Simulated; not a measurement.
# Tm2Te2, PBEsol +U: a self-consistent calculation at fixed positions

Program: an electronic-structure code (development build), plane waves with its own PAW datasets. The cell is a known structure type with other elements put in, at an estimated volume. It was generated, and needn't be a real material.

## Input

Lengths are in Å, energies in eV and positions fractional. Keys for the starting density, mixing and convergence are left out.

```yaml
crystal:
  lattice:
    - [6.20259525, 3.10129763, 3.10129763]
    - [3.10129763, 6.20259525, 3.10129763]
    - [3.10129763, 3.10129763, 6.20259525]
  atoms:
    - { symbol: Tm, position: [0.0, 0.0, 0.0], spin: 1.0 }
    - { symbol: Tm, position: [0.5, 0.5, 0.5], spin: 1.0 }
    - { symbol: Te, position: [0.25, 0.25, 0.25] }
    - { symbol: Te, position: [0.75, 0.75, 0.75] }
kpoints:
  mp_grid: { grid: [5, 5, 5], shift: [0.0, 0.0, 0.0] }
magnetization:
  spin_polarized: true
scf:
  occupations: { method: fermi_dirac }
hamiltonian:
  pseudopotentials: { kind: paw }
  xc: pbesol
  hubbard:
    projectors: all-electron-ortho-atomic
    sites: [{ species: Tm, l: f, u_eff: 3.58 }]
basis:
  ecutwfc: 420
```

## Result

- Free energy: -39399.5312 eV per cell, -9849.8828 eV per atom (its zero depends on the PAW datasets)
- Energy extrapolated to zero smearing: -39399.5064 eV per cell
- Valence electrons: 78
- k-points at the start of the run: 19
- Spin: collinear
- Total spin moment of the cell: about 2.1 μB

Electrons near each atom are the smooth valence density's integral over a sphere (radii in Å: Tm 1.40, Te 1.40). The spheres may overlap, only waves up to 11 Å⁻¹ are summed, and the values aren't ionic charges. The spin moments are the program's own, from other spheres that don't overlap.

| Atom | Electrons | Spin moment, μB |
|---|---|---|
| Tm 1 | 20.95 | 1.06 |
| Tm 2 | 20.95 | 1.06 |
| Te 3 | 14.31 | 0.00 |
| Te 4 | 14.31 | 0.00 |

Long-wave Fourier components of the smooth valence density, as its integral over the cell times exp(-iG·r), in electrons:

| h k l | d, Å | Re | Im |
|---|---|---|---|
| 2 2 2 | 3.581 | 12.9 | 0.00 |
| 1 1 0 | 3.581 | 12.9 | 0.00 |
| 0 1 1 | 3.581 | 12.9 | 0.00 |
| 1 0 1 | 3.581 | 12.9 | 0.00 |
| 1 2 1 | 3.101 | 51.7 | 0.00 |
| 2 1 1 | 3.101 | 51.7 | 0.00 |
| 1 1 2 | 3.101 | 51.7 | 0.00 |
| 3 3 2 | 2.193 | 38.9 | 0.00 |
| 2 3 3 | 2.193 | 38.9 | 0.00 |
| 3 2 3 | 2.193 | 38.9 | 0.00 |
| 1 -1 0 | 2.193 | 38.9 | 0.00 |
| 0 1 -1 | 2.193 | 38.9 | 0.00 |
| 1 0 -1 | 2.193 | 38.9 | 0.00 |
| 3 4 3 | 1.870 | 11.2 | 0.00 |

This state isn't known to be the ground state. An open f shell has many self-consistent states, and a run often ends in a higher one.
